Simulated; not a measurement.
# C2NH3, a composed functional: a self-consistent calculation at fixed positions

Program: an electronic-structure code (development build), plane waves with its own PAW datasets. The system is an isolated atom, molecule or cluster in a periodic box.

## Input

Lengths are in Å, energies in eV and positions fractional. Keys for the starting density, mixing and convergence are left out.

```yaml
crystal:
  lattice:
    - [9.527713, 0.0, 0.0]
    - [0.0, 11.112669, 0.0]
    - [0.0, 0.0, 9.622158]
  atoms:
    - { symbol: C, position: [0.453565823, 0.548466184, 0.510065967] }
    - { symbol: "N", position: [0.4188471, 0.644483125, 0.527473801] }
    - { symbol: C, position: [0.505593717, 0.408159877, 0.522279825] }
    - { symbol: H, position: [0.53547757, 0.391438346, 0.410587867] }
    - { symbol: H, position: [0.585342133, 0.402854849, 0.589412133] }
    - { symbol: H, position: [0.414657867, 0.355516875, 0.549283804] }
kpoints:
  mp_grid: { grid: [1, 1, 1], shift: [0, 0, 0] }
magnetization:
  spin_polarized: false
scf:
  occupations: { method: fixed }
hamiltonian:
  pseudopotentials: { kind: paw }
  xc:
    exchange: hjs_pbesol
    correlation: pbesol
    exx: { coeff: 0.272, omega: 0.238 }
basis:
  ecutwfc: 420
```

## Result

- Free energy: -922.3937 eV per cell, -153.7323 eV per atom (its zero depends on the PAW datasets)
- Valence electrons: 16
- k-points at the start of the run: 1
- Spin: not polarised

Electrons near each atom are the smooth valence density's integral over a sphere (radii in Å: C 1.06, N 1.02, H 0.66). The spheres may overlap, only waves up to 11 Å⁻¹ are summed, and the values aren't ionic charges.

| Atom | Electrons |
|---|---|
| C 1 | 4.80 |
| N 2 | 5.32 |
| C 3 | 4.52 |
| H 4 | 0.82 |
| H 5 | 0.99 |
| H 6 | 0.88 |

Long-wave Fourier components of the smooth valence density, as its integral over the cell times exp(-iG·r), in electrons:

| h k l | d, Å | Re | Im |
|---|---|---|---|
| 0 1 0 | 11.113 | -11.9 | 1.30 |
| 0 0 1 | 9.622 | -14.8 | 1.90 |
| 1 0 0 | 9.528 | -14.1 | -3.21 |
| 0 1 1 | 7.274 | 10.7 | -2.69 |
| 0 1 -1 | 7.274 | 11.3 | -0.03 |
| 1 1 0 | 7.233 | 12.9 | 1.24 |
| 1 -1 0 | 7.233 | 8.28 | 2.93 |
| 1 0 1 | 6.770 | 13.5 | 1.47 |
| 1 0 -1 | 6.770 | 12.6 | 4.69 |
| 1 1 1 | 5.782 | -12.0 | 0.36 |
| 1 1 -1 | 5.782 | -11.9 | -2.55 |
| 1 -1 1 | 5.782 | -8.16 | -2.09 |
| 1 -1 -1 | 5.782 | -7.17 | -3.77 |
| 0 2 0 | 5.556 | 3.13 | -0.82 |

This state isn't known to be the ground state.
